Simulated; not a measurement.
# Pd9Lu3B3, r2SCAN: a self-consistent calculation at fixed positions

Program: an electronic-structure code (development build), plane waves with its own PAW datasets. The cell is a slab in vacuum. It was generated, and needn't be a real material.

## Input

Lengths are in Å, energies in eV and positions fractional. Keys for the starting density, mixing and convergence are left out.

```yaml
crystal:
  lattice:
    - [4.063975, 0.0, 0.0]
    - [-0.12652, 3.90009, 0.0]
    - [0.0, 0.0, 27.93810868]
  atoms:
    - { symbol: Pd, position: [0.507351, 0.529419, 0.30817661] }
    - { symbol: Pd, position: [0.545694, 0.543829, 0.46071823] }
    - { symbol: Pd, position: [0.582394, 0.607901, 0.61574437] }
    - { symbol: Pd, position: [0.011682, 0.5265, 0.38398796] }
    - { symbol: Pd, position: [0.062573, 0.588535, 0.5351493] }
    - { symbol: Pd, position: [0.059643, 0.604279, 0.69395102] }
    - { symbol: Pd, position: [0.51511, 0.074578, 0.3833512] }
    - { symbol: Pd, position: [0.533022, 0.086645, 0.5365578] }
    - { symbol: Pd, position: [0.578766, 0.134963, 0.68915585] }
    - { symbol: Lu, position: [0.999546, 0.042743, 0.30424393] }
    - { symbol: Lu, position: [0.043315, 0.069013, 0.46078458] }
    - { symbol: Lu, position: [0.054776, 0.094322, 0.61402473] }
    - { symbol: B, position: [0.507905, 0.523835, 0.38619566] }
    - { symbol: B, position: [0.580064, 0.578731, 0.54184789] }
    - { symbol: B, position: [0.586044, 0.637993, 0.69575607] }
kpoints:
  mp_grid: { grid: [5, 5, 1], shift: [0.5, 0.5, 0.0] }
magnetization:
  spin_polarized: false
scf:
  occupations: { method: fermi_dirac, width: 0.1188 }
  lower_state_search: "off"
hamiltonian:
  pseudopotentials: { kind: paw }
  xc: r2scan
efield:
  axis: 3
  dipole_correction: true
basis:
  ecutwfc: 500
```

## Result

- Free energy: -107576.5792 eV per cell, -7171.7719 eV per atom (its zero depends on the PAW datasets)
- Energy extrapolated to zero smearing: -107576.4250 eV per cell
- Valence electrons: 246
- k-points at the start of the run: 13
- Spin: not polarised

Electrons near each atom are the smooth valence density's integral over a sphere (radii in Å: Pd 1.40, Lu 1.40, B 1.15). The spheres may overlap, only waves up to 11 Å⁻¹ are summed, and the values aren't ionic charges.

| Atom | Electrons |
|---|---|
| Pd 1 | 17.50 |
| Pd 2 | 17.70 |
| Pd 3 | 17.71 |
| Pd 4 | 17.82 |
| Pd 5 | 17.82 |
| Pd 6 | 17.61 |
| Pd 7 | 18.00 |
| Pd 8 | 17.92 |
| Pd 9 | 17.76 |
| Lu 10 | 22.84 |
| Lu 11 | 23.03 |
| Lu 12 | 22.98 |
| B 13 | 3.93 |
| B 14 | 3.64 |
| B 15 | 3.43 |

Long-wave Fourier components of the smooth valence density, as its integral over the cell times exp(-iG·r), in electrons:

| h k l | d, Å | Re | Im |
|---|---|---|---|
| 0 0 1 | 27.938 | -169 | -3.22 |
| 0 0 2 | 13.969 | 20.4 | 1.06 |
| 0 0 3 | 9.313 | 53.7 | 2.85 |
| 0 0 4 | 6.984 | -18.9 | -0.99 |
| 0 0 5 | 5.588 | -32.9 | -6.77 |
| 0 0 6 | 4.656 | 22.5 | 12.2 |
| 1 0 0 | 4.062 | 12.4 | 1.00 |
| 1 0 1 | 4.020 | -9.31 | -1.64 |
| 1 0 -1 | 4.020 | -6.02 | 3.85 |
| 0 0 7 | 3.991 | 20.7 | -9.25 |
| 1 0 2 | 3.900 | 0.80 | -4.86 |
| 1 0 -2 | 3.900 | -1.96 | -4.87 |
| 0 1 0 | 3.900 | 7.32 | -12.6 |
| 0 1 1 | 3.863 | -9.70 | 5.53 |

This state isn't known to be the ground state.
